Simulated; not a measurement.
# TmAu2Si2, a composed functional: a self-consistent calculation at fixed positions

Program: an electronic-structure code (development build), plane waves with its own PAW datasets. The cell is a known structure type with other elements put in, then strained and with its atoms displaced. It was generated, and needn't be a real material.

## Input

Lengths are in Å, energies in eV and positions fractional. Keys for the starting density, mixing and convergence are left out.

```yaml
crystal:
  lattice:
    - [-0.032363, 4.094754, -0.015545]
    - [4.244145, -0.032363, 0.007016]
    - [2.097432, 2.049937, -5.048196]
  atoms:
    - { symbol: Tm, position: [0.991351, 0.00189, 0.005402] }
    - { symbol: Au, position: [0.739312, 0.25874, 0.504896] }
    - { symbol: Au, position: [0.25568, 0.760715, 0.500394] }
    - { symbol: Si, position: [0.367833, 0.367215, 0.254851] }
    - { symbol: Si, position: [0.628336, 0.618531, 0.754666] }
kpoints:
  mp_grid: { grid: [5, 5, 4], shift: [0.0, 0.5, 0.0] }
magnetization:
  spin_polarized: false
scf:
  occupations: { method: fermi_dirac, width: 0.0952 }
  lower_state_search: standard
hamiltonian:
  pseudopotentials: { kind: paw }
  xc: { exchange: r2scan, correlation: pbe }
basis:
  ecutwfc: 500
```

## Result

- Free energy: -40523.3711 eV per cell, -8104.6742 eV per atom (its zero depends on the PAW datasets)
- Energy extrapolated to zero smearing: -40523.2298 eV per cell
- Valence electrons: 69
- k-points at the start of the run: 51
- Spin: not polarised

Electrons near each atom are the smooth valence density's integral over a sphere (radii in Å: Tm 1.40, Au 1.40, Si 1.40). The spheres may overlap, only waves up to 11 Å⁻¹ are summed, and the values aren't ionic charges.

| Atom | Electrons |
|---|---|
| Tm 1 | 20.83 |
| Au 2 | 18.29 |
| Au 3 | 18.28 |
| Si 4 | 3.84 |
| Si 5 | 3.81 |

Long-wave Fourier components of the smooth valence density, as its integral over the cell times exp(-iG·r), in electrons:

| h k l | d, Å | Re | Im |
|---|---|---|---|
| 0 0 1 | 5.044 | -12.0 | -0.14 |
| 0 1 0 | 3.916 | 15.4 | -0.35 |
| 0 1 1 | 3.907 | 15.4 | -0.88 |
| 1 0 1 | 3.804 | 16.1 | 0.41 |
| 1 0 0 | 3.784 | 13.8 | 0.91 |
| 1 -1 0 | 2.970 | -5.47 | -0.84 |
| 1 1 1 | 2.924 | -5.41 | 1.63 |
| 0 1 -1 | 2.640 | 15.1 | 0.41 |
| 0 1 2 | 2.631 | 15.0 | -1.13 |
| 1 0 2 | 2.608 | 14.8 | -0.23 |
| 1 0 -1 | 2.589 | 16.5 | 1.35 |
| 1 -1 1 | 2.568 | 34.3 | 1.68 |
| 1 -1 -1 | 2.550 | 33.9 | 3.29 |
| 1 1 2 | 2.533 | 33.9 | -1.92 |

This state isn't known to be the ground state.
